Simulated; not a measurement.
# Li2S8W2, PBE: a self-consistent calculation at fixed positions

Program: an electronic-structure code (development build), plane waves with its own PAW datasets. The cell is a known structure type with other elements put in, at an estimated volume. It was generated, and needn't be a real material.

## Input

Lengths are in Å, energies in eV and positions fractional. Keys for the starting density, mixing and convergence are left out.

```yaml
crystal:
  lattice:
    - [0.0, 5.849456, 0.0]
    - [5.849456, 0.0, 0.0]
    - [2.924728, 2.924728, -5.956707]
  atoms:
    - { symbol: Li, position: [0.375, 0.125, 0.75] }
    - { symbol: Li, position: [0.625, 0.875, 0.25] }
    - { symbol: S, position: [0.8758, 0.6733, 0.0894] }
    - { symbol: S, position: [0.1733, 0.0348, 0.5894] }
    - { symbol: S, position: [0.5348, 0.2373, 0.0894] }
    - { symbol: S, position: [0.7373, 0.3758, 0.5894] }
    - { symbol: S, position: [0.1242, 0.3267, 0.9106] }
    - { symbol: S, position: [0.8267, 0.9652, 0.4106] }
    - { symbol: S, position: [0.4652, 0.7627, 0.9106] }
    - { symbol: S, position: [0.2627, 0.6242, 0.4106] }
    - { symbol: W, position: [0.875, 0.625, 0.75] }
    - { symbol: W, position: [0.125, 0.375, 0.25] }
kpoints:
  mp_grid: { grid: [4, 4, 3], shift: [0.5, 0.5, 0.0] }
magnetization:
  spin_polarized: false
scf:
  occupations: { method: gaussian, width: 0.2893 }
  lower_state_search: "off"
hamiltonian:
  pseudopotentials: { kind: paw }
  xc: pbe
basis:
  ecutwfc: 420
```

## Result

- Free energy: -28398.7643 eV per cell, -2366.5637 eV per atom (its zero depends on the PAW datasets)
- Energy extrapolated to zero smearing: -28398.6395 eV per cell
- Valence electrons: 82
- k-points at the start of the run: 24
- Spin: not polarised

Electrons near each atom are the smooth valence density's integral over a sphere (radii in Å: Li 1.40, S 1.32, W 1.40). The spheres may overlap, only waves up to 11 Å⁻¹ are summed, and the values aren't ionic charges.

| Atom | Electrons |
|---|---|
| Li 1 | 3.84 |
| Li 2 | 3.84 |
| S 3 | 5.29 |
| S 4 | 5.29 |
| S 5 | 5.29 |
| S 6 | 5.29 |
| S 7 | 5.29 |
| S 8 | 5.29 |
| S 9 | 5.29 |
| S 10 | 5.29 |
| W 11 | 12.28 |
| W 12 | 12.28 |

Long-wave Fourier components of the smooth valence density, as its integral over the cell times exp(-iG·r), in electrons:

| h k l | d, Å | Re | Im |
|---|---|---|---|
| 0 1 0 | 5.251 | -13.1 | 0.00 |
| 0 1 1 | 5.251 | -13.1 | 0.00 |
| 1 0 0 | 5.251 | 13.1 | 0.00 |
| 1 0 1 | 5.251 | -13.1 | 0.00 |
| 1 1 0 | 3.397 | -19.2 | 0.00 |
| 1 1 2 | 3.397 | 19.2 | 0.00 |
| 1 -1 1 | 3.397 | 19.2 | 0.00 |
| 1 -1 -1 | 3.397 | -19.2 | 0.00 |
| 0 1 2 | 3.285 | 2.50 | 0.00 |
| 0 1 -1 | 3.285 | 2.50 | 0.00 |
| 1 0 2 | 3.285 | -2.49 | 0.00 |
| 1 0 -1 | 3.285 | 2.50 | 0.00 |
| 0 0 2 | 2.978 | -9.41 | 0.00 |
| 0 2 1 | 2.925 | 3.33 | 0.00 |

This state isn't known to be the ground state.
